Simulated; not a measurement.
# Ho2Os4Si4, a composed functional: a self-consistent calculation at fixed positions

Program: an electronic-structure code (development build), plane waves with its own PAW datasets. The cell is disordered. It was generated, and needn't be a real material.

## Input

Lengths are in Å, energies in eV and positions fractional. Keys for the starting density, mixing and convergence are left out.

```yaml
crystal:
  lattice:
    - [6.275042, -0.666904, 0.348493]
    - [0.078788, 5.097637, 0.224367]
    - [0.43752, -0.066191, 5.315723]
  atoms:
    - { symbol: Ho, position: [0.613596, 0.432539, 0.444174] }
    - { symbol: Ho, position: [0.483099, 0.708772, 0.95244] }
    - { symbol: Os, position: [0.825344, 0.26546, 0.925651] }
    - { symbol: Os, position: [0.234984, 0.244165, 0.790256] }
    - { symbol: Os, position: [0.979572, 0.121803, 0.451005] }
    - { symbol: Os, position: [0.022935, 0.633306, 0.573626] }
    - { symbol: Si, position: [0.016276, 0.853785, 0.966347] }
    - { symbol: Si, position: [0.351904, 0.134861, 0.188317] }
    - { symbol: Si, position: [0.620809, 0.937866, 0.349947] }
    - { symbol: Si, position: [0.092388, 0.484446, 0.148663] }
kpoints:
  mp_grid: { grid: [3, 4, 4], shift: [0.0, 0.5, 0.5] }
magnetization:
  spin_polarized: false
scf:
  occupations: { method: cold, width: 0.1012 }
  lower_state_search: "off"
hamiltonian:
  pseudopotentials: { kind: paw }
  xc: { exchange: { rpw86: 0.39, rpbe: 0.61 }, correlation: lda }
basis:
  ecutwfc: 420
```

## Result

- Free energy: -71518.1317 eV per cell, -7151.8132 eV per atom (its zero depends on the PAW datasets)
- Energy extrapolated to zero smearing: -71518.1216 eV per cell
- Valence electrons: 122
- k-points at the start of the run: 24
- Spin: not polarised

Electrons near each atom are the smooth valence density's integral over a sphere (radii in Å: Ho 1.40, Os 1.40, Si 1.40). The spheres may overlap, only waves up to 11 Å⁻¹ are summed, and the values aren't ionic charges.

| Atom | Electrons |
|---|---|
| Ho 1 | 19.37 |
| Ho 2 | 19.21 |
| Os 3 | 14.95 |
| Os 4 | 15.18 |
| Os 5 | 15.10 |
| Os 6 | 15.01 |
| Si 7 | 3.85 |
| Si 8 | 3.84 |
| Si 9 | 3.76 |
| Si 10 | 4.33 |

Long-wave Fourier components of the smooth valence density, as its integral over the cell times exp(-iG·r), in electrons:

| h k l | d, Å | Re | Im |
|---|---|---|---|
| 1 0 0 | 6.233 | 4.17 | 6.22 |
| 0 0 1 | 5.278 | -5.35 | 13.4 |
| 0 1 0 | 5.078 | -17.6 | -14.7 |
| 1 0 1 | 4.341 | -6.17 | -1.51 |
| 1 -1 0 | 4.130 | 7.35 | 7.31 |
| 1 0 -1 | 3.774 | -26.5 | -12.9 |
| 1 1 0 | 3.769 | 17.6 | -21.1 |
| 0 1 1 | 3.745 | 9.03 | 5.20 |
| 0 1 -1 | 3.579 | 5.14 | 10.7 |
| 1 -1 1 | 3.346 | -12.9 | 26.1 |
| 1 1 1 | 3.256 | -4.08 | -25.1 |
| 1 -1 -1 | 3.167 | -2.84 | 25.3 |
| 2 0 0 | 3.116 | 20.4 | -6.70 |
| 1 1 -1 | 2.908 | -6.17 | -3.91 |

This state isn't known to be the ground state.
